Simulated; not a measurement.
# TiCs2I6, HSE06: a self-consistent calculation at fixed positions

Program: an electronic-structure code (development build), plane waves with its own PAW datasets. The cell is a known structure type with other elements put in, at an estimated volume. It was generated, and needn't be a real material.

## Input

Lengths are in Å, energies in eV and positions fractional. Keys for the starting density, mixing and convergence are left out.

```yaml
crystal:
  lattice:
    - [8.14697, 0.0, 0.0]
    - [-4.073485, 7.055489, 0.0]
    - [0.0, 0.0, 6.561635]
  atoms:
    - { symbol: Ti, position: [0.0, 0.0, 0.0] }
    - { symbol: Cs, position: [0.6667, 0.3333, 0.3072] }
    - { symbol: Cs, position: [0.3333, 0.6667, 0.6928] }
    - { symbol: I, position: [0.144, 0.856, 0.2083] }
    - { symbol: I, position: [0.144, 0.288, 0.2083] }
    - { symbol: I, position: [0.712, 0.856, 0.2083] }
    - { symbol: I, position: [0.856, 0.144, 0.7917] }
    - { symbol: I, position: [0.288, 0.144, 0.7917] }
    - { symbol: I, position: [0.856, 0.712, 0.7917] }
kpoints:
  mp_grid: { grid: [2, 2, 2], shift: [0, 0, 0] }
magnetization:
  spin_polarized: false
scf:
  occupations: { method: fermi_dirac }
hamiltonian:
  pseudopotentials: { kind: paw }
  xc: hse06
basis:
  ecutwfc: 420
```

## Result

The hybrid ran on the mesh above. Its free energy and density were then corrected to a 3×3×3 mesh, by adding the change that a PBE run showed between the two meshes.

- Free energy: -58963.2044 eV per cell, -6551.4672 eV per atom (its zero depends on the PAW datasets)
- Valence electrons: 132
- k-points at the start of the run: 6
- Spin: not polarised

Electrons near each atom are the smooth valence density's integral over a sphere (radii in Å: Ti 1.40, Cs 1.40, I 1.40). The spheres may overlap, only waves up to 11 Å⁻¹ are summed, and the values aren't ionic charges.

| Atom | Electrons |
|---|---|
| Ti 1 | 11.71 |
| Cs 2 | 6.68 |
| Cs 3 | 6.68 |
| I 4 | 15.27 |
| I 5 | 15.27 |
| I 6 | 15.27 |
| I 7 | 15.27 |
| I 8 | 15.27 |
| I 9 | 15.27 |

Long-wave Fourier components of the smooth valence density, as the integral over the cell of the density times exp(-iG·r), in electrons:

| h k l | d, Å | Re | Im |
|---|---|---|---|
| 0 1 0 | 7.056 | 34.2 | 0.00 |
| 1 0 0 | 7.056 | 34.2 | 0.00 |
| 1 -1 0 | 7.056 | 34.2 | 0.00 |
| 0 0 1 | 6.562 | 29.1 | 0.00 |
| 0 1 1 | 4.805 | 25.2 | 0.00 |
| 0 1 -1 | 4.805 | 11.5 | 0.00 |
| 1 0 1 | 4.805 | 11.5 | 0.00 |
| 1 0 -1 | 4.805 | 25.2 | 0.00 |
| 1 -1 1 | 4.805 | 25.2 | 0.00 |
| 1 -1 -1 | 4.805 | 11.5 | 0.00 |
| 1 1 0 | 4.074 | -2.52 | 0.00 |
| 1 -2 0 | 4.074 | -2.52 | 0.00 |
| 2 -1 0 | 4.074 | -2.52 | 0.00 |
| 0 2 0 | 3.528 | -27.2 | 0.00 |

This state isn't known to be the ground state.
